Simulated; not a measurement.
# SnSrLi2Ti4, HSE06: a self-consistent calculation at fixed positions

Program: an electronic-structure code (development build), plane waves with its own PAW datasets. The cell is a known structure type with other elements put in, at an estimated volume. It was generated, and needn't be a real material.

## Input

Lengths are in Å, energies in eV and positions fractional. Keys for the starting density, mixing and convergence are left out.

```yaml
crystal:
  lattice:
    - [-3.18443, 3.18443, 3.786502]
    - [3.18443, -3.18443, 3.786502]
    - [3.18443, 3.18443, -3.786502]
  atoms:
    - { symbol: Sn, position: [0.0, 0.0, 0.0] }
    - { symbol: Sr, position: [0.5, 0.5, 0.0] }
    - { symbol: Li, position: [0.25, 0.75, 0.5] }
    - { symbol: Li, position: [0.75, 0.25, 0.5] }
    - { symbol: Ti, position: [0.03526, 0.03526, 0.4132] }
    - { symbol: Ti, position: [0.96474, 0.37794, 0.0] }
    - { symbol: Ti, position: [0.62206, 0.62206, 0.5868] }
    - { symbol: Ti, position: [0.37794, 0.96474, 0.0] }
kpoints:
  mp_grid: { grid: [2, 2, 3], shift: [0, 0, 0] }
magnetization:
  spin_polarized: false
scf:
  occupations: { method: methfessel_paxton, width: 0.028 }
hamiltonian:
  pseudopotentials: { kind: paw }
  xc: hse06
basis:
  ecutwfc: 420
```

## Result

The hybrid ran on the mesh above. Its free energy and density were then corrected to a 4×4×4 mesh, by adding the change that a PBE run showed between the two meshes.

- Free energy: -19965.4312 eV per cell, -2495.6789 eV per atom (its zero depends on the PAW datasets)
- Valence electrons: 78
- k-points at the start of the run: 6
- Spin: not polarised

Electrons near each atom are the smooth valence density's integral over a sphere (radii in Å: Sn 1.40, Sr 1.40, Li 1.40, Ti 1.40). The spheres may overlap, only waves up to 11 Å⁻¹ are summed, and the values aren't ionic charges.

| Atom | Electrons |
|---|---|
| Sn 1 | 13.24 |
| Sr 2 | 8.32 |
| Li 3 | 3.28 |
| Li 4 | 3.28 |
| Ti 5 | 10.93 |
| Ti 6 | 10.93 |
| Ti 7 | 10.93 |
| Ti 8 | 10.93 |

Long-wave Fourier components of the smooth valence density, as its integral over the cell times exp(-iG·r), in electrons:

| h k l | d, Å | Re | Im |
|---|---|---|---|
| 0 1 0 | 4.874 | 8.95 | -0.01 |
| 0 1 -1 | 4.874 | 8.96 | 0.00 |
| 1 0 0 | 4.874 | 8.95 | -0.01 |
| 1 0 -1 | 4.874 | 8.96 | 0.00 |
| 0 0 1 | 4.503 | 15.5 | 0.00 |
| 1 -1 0 | 4.503 | 15.5 | 0.00 |
| 1 1 -1 | 3.787 | -7.60 | 0.02 |
| 1 -1 1 | 3.184 | -8.21 | 0.00 |
| 1 -1 -1 | 3.184 | -8.21 | 0.00 |
| 0 2 -1 | 2.898 | 14.8 | 21.6 |
| 1 1 0 | 2.898 | 14.7 | -21.6 |
| 1 1 -2 | 2.898 | 14.7 | -21.6 |
| 2 0 -1 | 2.898 | 14.8 | 21.6 |
| 2 -1 -1 | 2.666 | 0.52 | 11.5 |

This state isn't known to be the ground state.
